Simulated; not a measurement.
# Pb2O6Rb4, PBE: a self-consistent calculation at fixed positions

Program: an electronic-structure code (development build), plane waves with its own PAW datasets. The cell is strained, with displaced atoms. It was generated, and needn't be a real material.

## Input

Lengths are in Å, energies in eV and positions fractional. Keys for the starting density, mixing and convergence are left out.

```yaml
crystal:
  lattice:
    - [5.359966, 3.72774, -0.045241]
    - [5.240332, -3.554723, 0.010045]
    - [0.01952, 0.044345, -5.933507]
  atoms:
    - { symbol: Pb, position: [0.090054, 0.915381, 0.752829] }
    - { symbol: Pb, position: [0.90984, 0.083721, 0.256457] }
    - { symbol: O, position: [0.124431, 0.109883, 0.994658] }
    - { symbol: O, position: [0.87325, 0.890255, 0.497845] }
    - { symbol: O, position: [0.877521, 0.894343, 0.000874] }
    - { symbol: O, position: [0.1388, 0.12321, 0.504949] }
    - { symbol: O, position: [0.386907, 0.610075, 0.814367] }
    - { symbol: O, position: [0.625266, 0.401572, 0.3052] }
    - { symbol: Rb, position: [0.479521, 0.205695, 0.757402] }
    - { symbol: Rb, position: [0.517174, 0.800058, 0.257464] }
    - { symbol: Rb, position: [0.805416, 0.515117, 0.761129] }
    - { symbol: Rb, position: [0.203086, 0.483377, 0.26128] }
kpoints:
  mp_grid: { grid: [3, 3, 3], shift: [0.5, 0.0, 0.0] }
magnetization:
  spin_polarized: false
scf:
  occupations: { method: fermi_dirac }
  lower_state_search: "off"
hamiltonian:
  pseudopotentials: { kind: paw }
  xc: pbe
basis:
  ecutwfc: 420
```

## Result

- Free energy: -40283.5543 eV per cell, -3356.9629 eV per atom (its zero depends on the PAW datasets)
- Energy extrapolated to zero smearing: -40283.5540 eV per cell
- Valence electrons: 100
- k-points at the start of the run: 14
- Spin: not polarised

Electrons near each atom are the smooth valence density's integral over a sphere (radii in Å: Pb 1.40, O 0.95, Rb 1.40). The spheres may overlap, only waves up to 11 Å⁻¹ are summed, and the values aren't ionic charges.

| Atom | Electrons |
|---|---|
| Pb 1 | 12.54 |
| Pb 2 | 12.53 |
| O 3 | 5.73 |
| O 4 | 5.72 |
| O 5 | 5.74 |
| O 6 | 5.65 |
| O 7 | 5.54 |
| O 8 | 5.54 |
| Rb 9 | 7.54 |
| Rb 10 | 7.54 |
| Rb 11 | 7.50 |
| Rb 12 | 7.50 |

Long-wave Fourier components of the smooth valence density, as its integral over the cell times exp(-iG·r), in electrons:

| h k l | d, Å | Re | Im |
|---|---|---|---|
| 1 0 0 | 6.093 | 17.1 | -0.30 |
| 0 0 1 | 5.933 | 0.05 | 0.16 |
| 0 1 0 | 5.910 | 18.0 | -0.24 |
| 1 1 0 | 5.298 | 23.6 | -0.70 |
| 1 0 1 | 4.285 | 7.95 | -1.80 |
| 1 0 -1 | 4.217 | -7.96 | -2.38 |
| 0 1 -1 | 4.205 | 5.68 | 2.28 |
| 0 1 1 | 4.169 | -5.58 | 2.80 |
| 1 1 1 | 3.964 | 1.36 | -0.11 |
| 1 1 -1 | 3.939 | 1.14 | 0.25 |
| 1 -1 0 | 3.639 | 25.8 | 0.11 |
| 2 1 0 | 3.219 | 5.20 | 1.40 |
| 1 2 0 | 3.138 | 5.54 | 1.62 |
| 1 -1 1 | 3.123 | 22.2 | 2.24 |

This state isn't known to be the ground state.
